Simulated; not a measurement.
# Pr4Fe8, PBE: a self-consistent calculation at fixed positions

Program: an electronic-structure code (development build), plane waves with its own PAW datasets. The cell is strained, with displaced atoms. It was generated, and needn't be a real material.

## Input

Lengths are in Å, energies in eV and positions fractional. Keys for the starting density, mixing and convergence are left out.

```yaml
crystal:
  lattice:
    - [-3.872562, 7.746345, 3.878908]
    - [3.88331, 0.003243, 3.88317]
    - [3.875826, 3.869441, 0.010727]
  atoms:
    - { symbol: Pr, position: [0.988262, 0.983923, 0.012312] }
    - { symbol: Pr, position: [0.499602, 0.505157, 0.981558] }
    - { symbol: Pr, position: [0.124999, 0.411968, 0.239348] }
    - { symbol: Pr, position: [0.625186, 0.87185, 0.247309] }
    - { symbol: Fe, position: [0.319479, 0.975909, 0.593919] }
    - { symbol: Fe, position: [0.811312, 0.446083, 0.625254] }
    - { symbol: Fe, position: [0.063311, 0.694458, 0.581802] }
    - { symbol: Fe, position: [0.572219, 0.216679, 0.588945] }
    - { symbol: Fe, position: [0.31395, 0.92949, 0.125706] }
    - { symbol: Fe, position: [0.829048, 0.451713, 0.13718] }
    - { symbol: Fe, position: [0.318409, 0.452028, 0.610348] }
    - { symbol: Fe, position: [0.808242, 0.948102, 0.629936] }
kpoints:
  mp_grid: { grid: [2, 4, 4], shift: [0.0, 0.0, 0.5] }
magnetization:
  spin_polarized: false
scf:
  occupations: { method: fermi_dirac }
  lower_state_search: "off"
hamiltonian:
  pseudopotentials: { kind: paw }
  xc: pbe
basis:
  ecutwfc: 420
```

## Result

- Free energy: -63575.8564 eV per cell, -5297.9880 eV per atom (its zero depends on the PAW datasets)
- Energy extrapolated to zero smearing: -63574.9103 eV per cell
- Valence electrons: 180
- k-points at the start of the run: 16
- Spin: not polarised

Electrons near each atom are the smooth valence density's integral over a sphere (radii in Å: Pr 1.40, Fe 1.40). The spheres may overlap, only waves up to 11 Å⁻¹ are summed, and the values aren't ionic charges.

| Atom | Electrons |
|---|---|
| Pr 1 | 10.48 |
| Pr 2 | 10.46 |
| Pr 3 | 10.47 |
| Pr 4 | 10.48 |
| Fe 5 | 15.38 |
| Fe 6 | 15.47 |
| Fe 7 | 15.43 |
| Fe 8 | 15.44 |
| Fe 9 | 15.42 |
| Fe 10 | 15.46 |
| Fe 11 | 15.41 |
| Fe 12 | 15.42 |

Long-wave Fourier components of the smooth valence density, as its integral over the cell times exp(-iG·r), in electrons:

| h k l | d, Å | Re | Im |
|---|---|---|---|
| 1 0 0 | 8.947 | 0.02 | 1.69 |
| 0 1 1 | 4.679 | 5.68 | 3.76 |
| 0 1 0 | 4.676 | -3.51 | 2.05 |
| 1 0 1 | 4.664 | -1.31 | -1.88 |
| 1 1 1 | 4.482 | -19.7 | -19.4 |
| 1 -1 0 | 4.477 | -21.0 | -23.2 |
| 2 0 0 | 4.473 | -19.5 | 24.3 |
| 0 0 1 | 4.465 | -27.9 | 12.9 |
| 1 -1 -1 | 3.877 | 4.80 | -1.50 |
| 1 1 0 | 3.877 | -0.18 | 3.00 |
| 2 0 1 | 3.870 | 1.26 | -0.13 |
| 2 1 1 | 3.560 | -3.16 | -5.13 |
| 2 -1 0 | 3.556 | -4.23 | 0.22 |
| 1 0 -1 | 3.550 | 5.67 | 3.25 |

This state isn't known to be the ground state.
